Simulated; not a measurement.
# Bi2IF4Lu, PBE with spin-orbit coupling: a self-consistent calculation at fixed positions

Program: an electronic-structure code (development build), plane waves with its own PAW datasets. The cell is a known structure type with other elements put in, at an estimated volume. It was generated, and needn't be a real material.

## Input

Lengths are in Å, energies in eV and positions fractional. Keys for the starting density, mixing and convergence are left out.

```yaml
crystal:
  lattice:
    - [4.027011, 0.0, 0.0]
    - [0.0, 4.027011, 0.0]
    - [0.0, 0.0, 9.927906]
  atoms:
    - { symbol: Bi, position: [0.5, 0.5, 0.7428] }
    - { symbol: Bi, position: [0.5, 0.5, 0.2572] }
    - { symbol: I, position: [0.0, 0.0, 0.5] }
    - { symbol: F, position: [0.5, 0.0, 0.86] }
    - { symbol: F, position: [0.0, 0.5, 0.86] }
    - { symbol: F, position: [0.5, 0.0, 0.14] }
    - { symbol: F, position: [0.0, 0.5, 0.14] }
    - { symbol: Lu, position: [0.0, 0.0, 0.0] }
kpoints:
  mp_grid: { grid: [5, 5, 2], shift: [0.5, 0.5, 0.5] }
magnetization:
  noncollinear: true
  spin_orbit: true
scf:
  occupations: { method: methfessel_paxton, width: 0.0374 }
hamiltonian:
  pseudopotentials: { kind: paw_fr }
  xc: pbe
basis:
  ecutwfc: 420
```

## Result

- Free energy: -50377.1500 eV per cell, -6297.1437 eV per atom (its zero depends on the PAW datasets)
- Energy extrapolated to zero smearing: -50377.1496 eV per cell
- Valence electrons: 100
- k-points at the start of the run: 6
- Spin: spinor wavefunctions, with every site's spin moment under 0.01 μB

Electrons near each atom are the smooth valence density's integral over a sphere (radii in Å: Bi 1.40, I 1.40, F 0.96, Lu 1.40). The spheres may overlap, only waves up to 11 Å⁻¹ are summed, and the values aren't ionic charges.

| Atom | Electrons |
|---|---|
| Bi 1 | 12.84 |
| Bi 2 | 12.84 |
| I 3 | 15.04 |
| F 4 | 6.73 |
| F 5 | 6.73 |
| F 6 | 6.73 |
| F 7 | 6.73 |
| Lu 8 | 22.61 |

Long-wave Fourier components of the smooth valence density, as its integral over the cell times exp(-iG·r), in electrons:

| h k l | d, Å | Re | Im |
|---|---|---|---|
| 0 0 1 | 9.928 | 23.7 | 0.00 |
| 0 0 2 | 4.964 | 7.30 | 0.00 |
| 0 1 0 | 4.027 | 11.6 | 0.00 |
| 1 0 0 | 4.027 | 11.6 | 0.00 |
| 0 1 1 | 3.732 | 7.89 | 0.00 |
| 0 1 -1 | 3.732 | 7.89 | 0.00 |
| 1 0 1 | 3.732 | 7.89 | 0.00 |
| 1 0 -1 | 3.732 | 7.89 | 0.00 |
| 0 0 3 | 3.309 | -10.4 | 0.00 |
| 0 1 2 | 3.127 | 44.4 | 0.00 |
| 0 1 -2 | 3.127 | 44.4 | 0.00 |
| 1 0 2 | 3.127 | 44.4 | 0.00 |
| 1 0 -2 | 3.127 | 44.4 | 0.00 |
| 1 1 0 | 2.848 | 20.0 | 0.00 |

This state isn't known to be the ground state.
